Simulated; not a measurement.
# S8Cu4Cd2Ge2, PBE: a self-consistent calculation at fixed positions

Program: an electronic-structure code (development build), plane waves with its own PAW datasets. The cell is disordered. It was generated, and needn't be a real material.

## Input

Lengths are in Å, energies in eV and positions fractional. Keys for the starting density, mixing and convergence are left out.

```yaml
crystal:
  lattice:
    - [7.507264, -0.801922, -0.656426]
    - [-0.232972, 6.9382, -0.695263]
    - [1.074161, 1.032618, 6.619655]
  atoms:
    - { symbol: S, position: [0.510943, 0.819708, 0.758394] }
    - { symbol: S, position: [0.587849, 0.71775, 0.11893] }
    - { symbol: S, position: [0.249229, 0.605137, 0.208493] }
    - { symbol: S, position: [0.158643, 0.726279, 0.666808] }
    - { symbol: S, position: [0.375803, 0.465514, 0.886882] }
    - { symbol: S, position: [0.84388, 0.970691, 0.64448] }
    - { symbol: Cu, position: [0.588056, 0.223703, 0.69299] }
    - { symbol: Cu, position: [0.967594, 0.373752, 0.524314] }
    - { symbol: Cu, position: [0.050506, 0.190262, 0.150942] }
    - { symbol: Cu, position: [0.399868, 0.037015, 0.073481] }
    - { symbol: S, position: [0.588536, 0.583756, 0.487554] }
    - { symbol: S, position: [0.333071, 0.306798, 0.415171] }
    - { symbol: Cd, position: [0.926928, 0.765019, 0.300449] }
    - { symbol: Cd, position: [0.857217, 0.52927, 0.91767] }
    - { symbol: Ge, position: [0.173758, 0.11859, 0.751509] }
    - { symbol: Ge, position: [0.673241, 0.28465, 0.265635] }
kpoints:
  mp_grid: { grid: [3, 3, 3], shift: [0.5, 0.5, 0.5] }
magnetization:
  spin_polarized: false
scf:
  occupations: { method: fermi_dirac }
  lower_state_search: "off"
hamiltonian:
  pseudopotentials: { kind: paw }
  xc: pbe
basis:
  ecutwfc: 420
```

## Result

- Free energy: -58806.1707 eV per cell, -3675.3857 eV per atom (its zero depends on the PAW datasets)
- Energy extrapolated to zero smearing: -58806.0001 eV per cell
- Valence electrons: 192
- k-points at the start of the run: 14
- Spin: not polarised

Electrons near each atom are the smooth valence density's integral over a sphere (radii in Å: S 1.32, Cu 1.40, Cd 1.40, Ge 1.40). The spheres may overlap, only waves up to 11 Å⁻¹ are summed, and the values aren't ionic charges.

| Atom | Electrons |
|---|---|
| S 1 | 4.98 |
| S 2 | 5.02 |
| S 3 | 5.00 |
| S 4 | 4.99 |
| S 5 | 4.99 |
| S 6 | 5.01 |
| Cu 7 | 18.06 |
| Cu 8 | 18.02 |
| Cu 9 | 18.01 |
| Cu 10 | 17.97 |
| S 11 | 5.04 |
| S 12 | 5.04 |
| Cd 13 | 18.56 |
| Cd 14 | 18.53 |
| Ge 15 | 12.47 |
| Ge 16 | 12.46 |

Long-wave Fourier components of the smooth valence density, as the integral over the cell of the density times exp(-iG·r), in electrons:

| h k l | d, Å | Re | Im |
|---|---|---|---|
| 1 0 0 | 7.500 | 18.4 | 11.9 |
| 0 1 0 | 6.907 | -5.04 | -35.3 |
| 0 0 1 | 6.764 | 5.55 | -5.77 |
| 1 -1 0 | 5.454 | -12.1 | -31.0 |
| 1 0 1 | 5.188 | -10.3 | -26.7 |
| 0 1 1 | 4.976 | 22.5 | 2.32 |
| 1 0 -1 | 4.872 | -13.0 | 3.00 |
| 1 1 0 | 4.774 | -22.1 | -19.8 |
| 0 1 -1 | 4.701 | 2.90 | 8.82 |
| 1 -1 1 | 4.248 | 6.55 | -22.0 |
| 1 -1 -1 | 4.243 | -2.08 | -0.92 |
| 1 1 1 | 4.055 | -14.3 | -23.7 |
| 1 1 -1 | 3.762 | -18.7 | -21.3 |
| 2 0 0 | 3.750 | 31.2 | 7.00 |

This state isn't known to be the ground state.
